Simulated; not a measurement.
# Ga4O6, Hartree-Fock: a self-consistent calculation at fixed positions

Program: an electronic-structure code (development build), plane waves with its own PAW datasets. The cell is strained, with displaced atoms. It was generated, and needn't be a real material.

## Input

Lengths are in Å, energies in eV and positions fractional. Keys for the starting density, mixing and convergence are left out.

```yaml
crystal:
  lattice:
    - [-0.017516, 3.116489, -0.029176]
    - [6.110121, -1.593465, 0.186435]
    - [1.226286, 0.046092, -5.561212]
  atoms:
    - { symbol: Ga, position: [0.092791, 0.179985, 0.201089] }
    - { symbol: Ga, position: [0.886366, 0.811087, 0.804038] }
    - { symbol: Ga, position: [0.684792, 0.350336, 0.666273] }
    - { symbol: Ga, position: [0.385375, 0.704117, 0.308393] }
    - { symbol: O, position: [0.13246, 0.301683, 0.932459] }
    - { symbol: O, position: [0.88631, 0.666312, 0.126563] }
    - { symbol: O, position: [0.214068, 0.332272, 0.436666] }
    - { symbol: O, position: [0.850873, 0.663082, 0.554833] }
    - { symbol: O, position: [0.483766, 0.966586, 0.761959] }
    - { symbol: O, position: [0.531742, 0.993353, 0.294425] }
kpoints:
  mp_grid: { grid: [5, 2, 2], shift: [0, 0, 0] }
magnetization:
  spin_polarized: false
scf:
  occupations: { method: fermi_dirac }
hamiltonian:
  pseudopotentials: { kind: paw }
  xc: hf
basis:
  ecutwfc: 420
```

## Result

The hybrid ran on the mesh above. Its free energy and density were then corrected to a 6×3×3 mesh, by adding the change that a PBE run showed between the two meshes.

- Free energy: -18339.4593 eV per cell, -1833.9459 eV per atom (its zero depends on the PAW datasets)
- Valence electrons: 88
- k-points at the start of the run: 12
- Spin: not polarised

Electrons near each atom are the smooth valence density's integral over a sphere (radii in Å: Ga 1.40, O 0.95). The spheres may overlap, only waves up to 11 Å⁻¹ are summed, and the values aren't ionic charges.

| Atom | Electrons |
|---|---|
| Ga 1 | 14.07 |
| Ga 2 | 13.34 |
| Ga 3 | 12.18 |
| Ga 4 | 13.11 |
| O 5 | 6.02 |
| O 6 | 5.92 |
| O 7 | 5.93 |
| O 8 | 5.96 |
| O 9 | 5.90 |
| O 10 | 5.97 |

Long-wave Fourier components of the smooth valence density, as its integral over the cell times exp(-iG·r), in electrons:

| h k l | d, Å | Re | Im |
|---|---|---|---|
| 0 1 0 | 5.995 | 0.12 | 2.86 |
| 0 0 1 | 5.593 | -5.00 | -2.72 |
| 0 1 1 | 4.537 | 7.04 | -2.04 |
| 0 1 -1 | 3.753 | 7.18 | 1.14 |
| 1 -1 0 | 3.027 | 6.48 | 1.01 |
| 1 0 0 | 3.005 | 5.15 | 2.48 |
| 0 2 0 | 2.997 | -23.9 | 3.93 |
| 0 2 1 | 2.877 | -27.9 | 1.50 |
| 0 0 2 | 2.796 | -23.2 | 0.97 |
| 0 1 2 | 2.739 | -22.4 | 0.42 |
| 1 0 1 | 2.722 | -9.08 | -0.57 |
| 1 -1 -1 | 2.695 | -12.8 | 3.05 |
| 1 -1 1 | 2.630 | 26.4 | 1.41 |
| 1 0 -1 | 2.578 | 29.9 | -3.49 |

This state isn't known to be the ground state.
